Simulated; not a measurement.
# KFe, r2SCAN: a self-consistent calculation at fixed positions

Program: an electronic-structure code (development build), plane waves with its own PAW datasets. The cell is a known structure type with other elements put in, at an estimated volume. It was generated, and needn't be a real material.

## Input

Lengths are in Å, energies in eV and positions fractional. Keys for the starting density, mixing and convergence are left out.

```yaml
crystal:
  lattice:
    - [0.0, 2.91400576, 2.91400576]
    - [2.91400576, 0.0, 2.91400576]
    - [2.91400576, 2.91400576, 0.0]
  atoms:
    - { symbol: K, position: [0.0, 0.0, 0.0] }
    - { symbol: Fe, position: [0.5, 0.5, 0.5] }
kpoints:
  mp_grid: { grid: [5, 5, 5], shift: [0.0, 0.0, 0.0] }
magnetization:
  spin_polarized: false
scf:
  occupations: { method: fermi_dirac }
  lower_state_search: "off"
hamiltonian:
  pseudopotentials: { kind: paw }
  xc: r2scan
basis:
  ecutwfc: 500
```

## Result

- Free energy: -6021.8783 eV per cell, -3010.9391 eV per atom (its zero depends on the PAW datasets)
- Energy extrapolated to zero smearing: -6021.7452 eV per cell
- Valence electrons: 25
- k-points at the start of the run: 10
- Spin: not polarised

Electrons near each atom are the smooth valence density's integral over a sphere (radii in Å: K 1.40, Fe 1.40). The spheres may overlap, only waves up to 11 Å⁻¹ are summed, and the values aren't ionic charges.

| Atom | Electrons |
|---|---|
| K 1 | 8.03 |
| Fe 2 | 15.12 |

Long-wave Fourier components of the smooth valence density, as its integral over the cell times exp(-iG·r), in electrons:

| h k l | d, Å | Re | Im |
|---|---|---|---|
| 0 0 1 | 3.365 | -6.62 | 0.00 |
| 0 1 0 | 3.365 | -6.62 | 0.00 |
| 1 0 0 | 3.365 | -6.62 | 0.00 |
| 1 1 1 | 3.365 | -6.62 | 0.00 |
| 0 1 1 | 2.914 | 16.1 | 0.00 |
| 1 0 1 | 2.914 | 16.1 | 0.00 |
| 1 1 0 | 2.914 | 16.1 | 0.00 |
| 0 1 -1 | 2.061 | 11.9 | 0.00 |
| 1 0 -1 | 2.061 | 11.9 | 0.00 |
| 1 1 2 | 2.061 | 11.9 | 0.00 |
| 1 2 1 | 2.061 | 11.9 | 0.00 |
| 1 -1 0 | 2.061 | 11.9 | 0.00 |
| 2 1 1 | 2.061 | 11.9 | 0.00 |
| 0 1 2 | 1.757 | -5.26 | 0.00 |

A later search on this cell and these settings reached a state 12 meV per atom lower, so the state above isn't the ground state.
